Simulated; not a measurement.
# F6SnCd, r2SCAN: a self-consistent calculation at fixed positions

Program: an electronic-structure code (development build), plane waves with its own PAW datasets. The cell is a crystal's, with a point defect. It was generated, and needn't be a real material.

## Input

Lengths are in Å, energies in eV and positions fractional. Keys for the starting density, mixing and convergence are left out.

```yaml
crystal:
  lattice:
    - [5.319539, 0.153004, 0.159905]
    - [-2.527264, 4.607901, -0.051412]
    - [0.05529, -3.093331, 4.664216]
  atoms:
    - { symbol: F, position: [0.406408, 0.236508, 0.254677] }
    - { symbol: F, position: [0.999265, 0.410103, 0.238858] }
    - { symbol: F, position: [0.815191, 0.841395, 0.248415] }
    - { symbol: F, position: [0.579386, 0.779204, 0.757989] }
    - { symbol: F, position: [0.987332, 0.564256, 0.757156] }
    - { symbol: Sn, position: [0.188, 0.182431, 0.740705] }
    - { symbol: Cd, position: [0.487508, 0.992108, 0.490943] }
    - { symbol: F, position: [0.007007, 0.015331, 0.013095] }
kpoints:
  mp_grid: { grid: [4, 5, 4], shift: [0.0, 0.5, 0.5] }
magnetization:
  spin_polarized: false
scf:
  occupations: { method: fermi_dirac }
  lower_state_search: "off"
hamiltonian:
  pseudopotentials: { kind: paw }
  xc: r2scan
basis:
  ecutwfc: 500
```

## Result

- Free energy: -19154.5809 eV per cell, -2394.3226 eV per atom (its zero depends on the PAW datasets)
- Energy extrapolated to zero smearing: -19154.4526 eV per cell
- Valence electrons: 76
- k-points at the start of the run: 40
- Spin: not polarised

Electrons near each atom are the smooth valence density's integral over a sphere (radii in Å: F 0.96, Sn 1.40, Cd 1.40). The spheres may overlap, only waves up to 11 Å⁻¹ are summed, and the values aren't ionic charges.

| Atom | Electrons |
|---|---|
| F 1 | 6.56 |
| F 2 | 6.51 |
| F 3 | 6.62 |
| F 4 | 6.58 |
| F 5 | 6.56 |
| Sn 6 | 11.94 |
| Cd 7 | 18.57 |
| F 8 | 6.52 |

Long-wave Fourier components of the smooth valence density, as the integral over the cell of the density times exp(-iG·r), in electrons:

| h k l | d, Å | Re | Im |
|---|---|---|---|
| 0 0 1 | 4.677 | -9.97 | 2.67 |
| 1 0 0 | 4.565 | -1.94 | -5.24 |
| 0 1 -1 | 4.425 | -6.99 | 0.13 |
| 1 -1 0 | 4.235 | 0.50 | 1.17 |
| 0 1 0 | 3.910 | 19.5 | -4.34 |
| 1 -1 1 | 3.875 | 16.3 | 3.85 |
| 1 0 -1 | 3.820 | 13.8 | 0.76 |
| 1 0 1 | 2.900 | 24.9 | 2.44 |
| 0 1 -2 | 2.793 | 21.2 | 2.85 |
| 1 1 -1 | 2.758 | 3.89 | 3.50 |
| 1 -1 -1 | 2.708 | 19.6 | -0.27 |
| 2 -1 0 | 2.653 | 3.96 | -1.55 |
| 1 -2 1 | 2.625 | 1.49 | 1.58 |
| 1 -1 2 | 2.433 | -13.6 | -3.61 |

This state isn't known to be the ground state.
